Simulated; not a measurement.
# Yb4Cd4Ge4, PBE: a self-consistent calculation at fixed positions

Program: an electronic-structure code (development build), plane waves with its own PAW datasets. The cell is a known structure type with other elements put in, then strained and with its atoms displaced. It was generated, and needn't be a real material.

## Input

Lengths are in Å, energies in eV and positions fractional. Keys for the starting density, mixing and convergence are left out.

```yaml
crystal:
  lattice:
    - [7.430926, -0.060851, -0.004961]
    - [-0.036008, 4.334601, 0.055768]
    - [-0.005939, 0.112813, 8.991604]
  atoms:
    - { symbol: Yb, position: [0.039347, 0.24397, 0.691972] }
    - { symbol: Yb, position: [0.491296, 0.745541, 0.175411] }
    - { symbol: Yb, position: [0.548817, 0.253864, 0.827827] }
    - { symbol: Yb, position: [0.94862, 0.748539, 0.331767] }
    - { symbol: Cd, position: [0.124775, 0.240665, 0.066652] }
    - { symbol: Cd, position: [0.354068, 0.780526, 0.572443] }
    - { symbol: Cd, position: [0.653817, 0.291824, 0.446388] }
    - { symbol: Cd, position: [0.868169, 0.722275, 0.937247] }
    - { symbol: Ge, position: [0.270816, 0.273486, 0.358176] }
    - { symbol: Ge, position: [0.252917, 0.758016, 0.852833] }
    - { symbol: Ge, position: [0.755551, 0.264373, 0.12931] }
    - { symbol: Ge, position: [0.740416, 0.755927, 0.642579] }
kpoints:
  mp_grid: { grid: [3, 4, 2], shift: [0.0, 0.0, 0.5] }
magnetization:
  spin_polarized: false
scf:
  occupations: { method: fermi_dirac }
  lower_state_search: "off"
hamiltonian:
  pseudopotentials: { kind: paw }
  xc: pbe
basis:
  ecutwfc: 420
```

## Result

- Free energy: -105382.8313 eV per cell, -8781.9026 eV per atom (its zero depends on the PAW datasets)
- Energy extrapolated to zero smearing: -105382.6102 eV per cell
- Valence electrons: 232
- k-points at the start of the run: 12
- Spin: not polarised

Electrons near each atom are the smooth valence density's integral over a sphere (radii in Å: Yb 1.40, Cd 1.40, Ge 1.40). The spheres may overlap, only waves up to 11 Å⁻¹ are summed, and the values aren't ionic charges.

| Atom | Electrons |
|---|---|
| Yb 1 | 22.00 |
| Yb 2 | 21.99 |
| Yb 3 | 22.03 |
| Yb 4 | 22.00 |
| Cd 5 | 18.72 |
| Cd 6 | 18.75 |
| Cd 7 | 18.73 |
| Cd 8 | 18.79 |
| Ge 9 | 12.83 |
| Ge 10 | 12.93 |
| Ge 11 | 12.98 |
| Ge 12 | 12.93 |

Long-wave Fourier components of the smooth valence density, as the integral over the cell of the density times exp(-iG·r), in electrons:

| h k l | d, Å | Re | Im |
|---|---|---|---|
| 0 0 1 | 8.989 | 2.06 | 3.89 |
| 1 0 0 | 7.430 | 0.82 | 8.30 |
| 1 0 -1 | 5.730 | 2.48 | 0.56 |
| 1 0 1 | 5.724 | 11.7 | 2.59 |
| 0 0 2 | 4.495 | -10.9 | 0.55 |
| 0 1 0 | 4.333 | -5.19 | 0.18 |
| 0 1 1 | 3.943 | 8.36 | 1.49 |
| 0 1 -1 | 3.865 | -9.69 | -8.30 |
| 1 0 -2 | 3.848 | 5.27 | 0.02 |
| 1 0 2 | 3.844 | -3.51 | 6.49 |
| 1 -1 0 | 3.770 | 2.38 | -5.67 |
| 1 1 0 | 3.717 | -0.47 | -10.4 |
| 2 0 0 | 3.715 | 10.5 | -3.19 |
| 1 -1 -1 | 3.505 | 4.15 | 12.3 |

This state isn't known to be the ground state.
